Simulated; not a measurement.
# Na2Sc2Se4, PBEsol: a self-consistent calculation at fixed positions

Program: an electronic-structure code (development build), plane waves with its own PAW datasets. The cell is a slab in vacuum. It was generated, and needn't be a real material.

## Input

Lengths are in Å, energies in eV and positions fractional. Keys for the starting density, mixing and convergence are left out.

```yaml
crystal:
  lattice:
    - [6.709742, 0.0, 0.0]
    - [-2.447583, -7.031908, 0.0]
    - [0.0, 0.0, 17.67844634]
  atoms:
    - { symbol: Na, position: [0.751572, 0.99492, 0.43700251] }
    - { symbol: Na, position: [0.233817, 0.993885, 0.56677478] }
    - { symbol: Sc, position: [0.230202, 0.488131, 0.43322522] }
    - { symbol: Sc, position: [0.741012, 0.502497, 0.56083178] }
    - { symbol: Se, position: [0.97489, 0.725328, 0.43626782] }
    - { symbol: Se, position: [0.439517, 0.704407, 0.56129392] }
    - { symbol: Se, position: [0.499795, 0.286017, 0.44038457] }
    - { symbol: Se, position: [0.971887, 0.294326, 0.55610791] }
kpoints:
  mp_grid: { grid: [3, 3, 1], shift: [0.0, 0.5, 0.0] }
magnetization:
  spin_polarized: false
scf:
  occupations: { method: fermi_dirac }
hamiltonian:
  pseudopotentials: { kind: paw }
  xc: pbesol
basis:
  ecutwfc: 420
efield:
  axis: 3
  dipole_correction: true
```

## Result

- Free energy: -28877.5176 eV per cell, -3609.6897 eV per atom (its zero depends on the PAW datasets)
- Energy extrapolated to zero smearing: -28877.5154 eV per cell
- Valence electrons: 104
- k-points at the start of the run: 5
- Spin: not polarised

Electrons near each atom are the smooth valence density's integral over a sphere (radii in Å: Na 1.40, Sc 1.40, Se 1.40). The spheres may overlap, only waves up to 11 Å⁻¹ are summed, and the values aren't ionic charges.

| Atom | Electrons |
|---|---|
| Na 1 | 8.18 |
| Na 2 | 8.16 |
| Sc 3 | 9.27 |
| Sc 4 | 9.34 |
| Se 5 | 14.92 |
| Se 6 | 14.90 |
| Se 7 | 14.93 |
| Se 8 | 15.00 |

Long-wave Fourier components of the smooth valence density, as its integral over the cell times exp(-iG·r), in electrons:

| h k l | d, Å | Re | Im |
|---|---|---|---|
| 0 0 1 | 17.678 | -94.9 | -0.73 |
| 0 0 2 | 8.839 | 70.4 | 1.09 |
| 0 1 0 | 7.032 | -16.5 | 0.26 |
| 0 1 1 | 6.534 | 14.7 | -0.34 |
| 0 1 -1 | 6.534 | 15.4 | 0.49 |
| 1 0 0 | 6.337 | 2.10 | -0.46 |
| 1 0 1 | 5.965 | -0.47 | -0.55 |
| 1 0 -1 | 5.965 | -3.39 | 0.96 |
| 0 0 3 | 5.893 | -36.9 | -0.87 |
| 1 -1 0 | 5.738 | -3.36 | -1.17 |
| 0 1 2 | 5.503 | -10.6 | -0.02 |
| 0 1 -2 | 5.503 | -11.8 | -1.85 |
| 1 -1 1 | 5.458 | -4.77 | -2.50 |
| 1 -1 -1 | 5.458 | 11.0 | 4.38 |

This state isn't known to be the ground state.
